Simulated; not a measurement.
# Se8Cm4, PBE: a self-consistent calculation at fixed positions

Program: an electronic-structure code (development build), plane waves with its own PAW datasets. The cell is strained, with displaced atoms. It was generated, and needn't be a real material.

## Input

Lengths are in Å, energies in eV and positions fractional. Keys for the starting density, mixing and convergence are left out.

```yaml
crystal:
  lattice:
    - [8.224052, 0.014713, -0.086906]
    - [0.007357, 4.151126, -0.003537]
    - [4.023242, 0.00013, 8.361365]
  atoms:
    - { symbol: Se, position: [0.968074, 0.954161, 0.022213] }
    - { symbol: Se, position: [0.506543, 0.9734, 0.001426] }
    - { symbol: Se, position: [0.242007, 0.533127, 0.032306] }
    - { symbol: Se, position: [0.762993, 0.514913, 0.969448] }
    - { symbol: Se, position: [0.436936, 0.984519, 0.629834] }
    - { symbol: Se, position: [0.939503, 0.019216, 0.648658] }
    - { symbol: Se, position: [0.285765, 0.500568, 0.396186] }
    - { symbol: Se, position: [0.788354, 0.516013, 0.411749] }
    - { symbol: Cm, position: [0.096671, 0.968531, 0.305897] }
    - { symbol: Cm, position: [0.650539, 0.98282, 0.28196] }
    - { symbol: Cm, position: [0.116193, 0.55112, 0.729701] }
    - { symbol: Cm, position: [0.619306, 0.532781, 0.733291] }
kpoints:
  mp_grid: { grid: [3, 4, 2], shift: [0.0, 0.0, 0.0] }
magnetization:
  spin_polarized: false
scf:
  occupations: { method: fermi_dirac }
  lower_state_search: "off"
hamiltonian:
  pseudopotentials: { kind: paw }
  xc: pbe
basis:
  ecutwfc: 420
```

## Result

- Free energy: -108527.0967 eV per cell, -9043.9247 eV per atom (its zero depends on the PAW datasets)
- Energy extrapolated to zero smearing: -108525.8264 eV per cell
- Valence electrons: 200
- k-points at the start of the run: 14
- Spin: not polarised

Electrons near each atom are the smooth valence density's integral over a sphere (radii in Å: Se 1.40, Cm 1.40). The spheres may overlap, only waves up to 11 Å⁻¹ are summed, and the values aren't ionic charges.

| Atom | Electrons |
|---|---|
| Se 1 | 14.99 |
| Se 2 | 14.89 |
| Se 3 | 14.87 |
| Se 4 | 14.99 |
| Se 5 | 15.05 |
| Se 6 | 15.10 |
| Se 7 | 15.04 |
| Se 8 | 15.17 |
| Cm 9 | 15.46 |
| Cm 10 | 15.48 |
| Cm 11 | 15.50 |
| Cm 12 | 15.52 |

Long-wave Fourier components of the smooth valence density, as its integral over the cell times exp(-iG·r), in electrons:

| h k l | d, Å | Re | Im |
|---|---|---|---|
| 0 0 1 | 8.403 | 2.74 | 4.75 |
| 1 0 0 | 7.448 | 5.98 | 7.27 |
| 1 0 1 | 7.325 | -3.62 | 0.67 |
| 1 0 -1 | 4.676 | 2.57 | 6.81 |
| 1 0 2 | 4.585 | -11.2 | 0.68 |
| 0 0 2 | 4.202 | 7.88 | 1.99 |
| 0 1 0 | 4.151 | 0.11 | 21.1 |
| 2 0 1 | 4.111 | 0.65 | 20.5 |
| 0 1 -1 | 3.724 | 1.76 | 19.5 |
| 2 0 0 | 3.724 | -2.74 | -12.2 |
| 0 1 1 | 3.719 | 0.07 | -6.92 |
| 2 0 2 | 3.663 | 0.60 | 5.87 |
| 1 1 0 | 3.632 | 1.94 | 6.50 |
| 1 -1 0 | 3.620 | -1.15 | 3.45 |

This state isn't known to be the ground state.
